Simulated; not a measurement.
# KI, r2SCAN: a self-consistent calculation at fixed positions

Program: an electronic-structure code (development build), plane waves with its own PAW datasets. The cell is strained, with displaced atoms. It was generated, and needn't be a real material.

## Input

Lengths are in Å, energies in eV and positions fractional. Keys for the starting density, mixing and convergence are left out.

```yaml
crystal:
  lattice:
    - [0.023001, 3.514026, 3.552548]
    - [3.573248, 0.034962, 3.540586]
    - [3.55557, 3.484386, 0.052641]
  atoms:
    - { symbol: K, position: [0.960372, 0.00558, 0.942287] }
    - { symbol: I, position: [0.463283, 0.532068, 0.503763] }
kpoints:
  mp_grid: { grid: [5, 5, 5], shift: [0.5, 0.5, 0.0] }
magnetization:
  spin_polarized: false
scf:
  occupations: { method: gaussian, width: 0.0193 }
  lower_state_search: "off"
hamiltonian:
  pseudopotentials: { kind: paw }
  xc: r2scan
basis:
  ecutwfc: 500
```

## Result

- Free energy: -9073.8165 eV per cell, -4536.9082 eV per atom (its zero depends on the PAW datasets)
- Energy extrapolated to zero smearing: -9073.8165 eV per cell
- Valence electrons: 26
- k-points at the start of the run: 63
- Spin: not polarised

Electrons near each atom are the smooth valence density's integral over a sphere (radii in Å: K 1.40, I 1.40). The spheres may overlap, only waves up to 11 Å⁻¹ are summed, and the values aren't ionic charges.

| Atom | Electrons |
|---|---|
| K 1 | 7.83 |
| I 2 | 15.16 |

Long-wave Fourier components of the smooth valence density, as its integral over the cell times exp(-iG·r), in electrons:

| h k l | d, Å | Re | Im |
|---|---|---|---|
| 1 1 1 | 4.105 | -7.43 | 3.38 |
| 1 0 0 | 4.070 | -6.24 | -1.35 |
| 0 1 0 | 4.050 | -6.11 | 2.31 |
| 0 0 1 | 4.024 | -6.73 | 2.52 |
| 0 1 1 | 3.553 | 16.7 | -0.74 |
| 1 1 0 | 3.520 | 17.1 | 1.55 |
| 1 0 1 | 3.481 | 15.8 | 5.60 |
| 1 2 1 | 2.515 | 11.9 | 0.51 |
| 2 1 1 | 2.498 | 11.0 | 5.03 |
| 1 1 2 | 2.488 | 10.8 | 3.19 |
| 1 0 -1 | 2.486 | 12.2 | 1.64 |
| 1 -1 0 | 2.485 | 11.6 | 4.66 |
| 0 1 -1 | 2.453 | 11.9 | -3.03 |
| 1 2 2 | 2.148 | -4.78 | 4.18 |

This state isn't known to be the ground state.
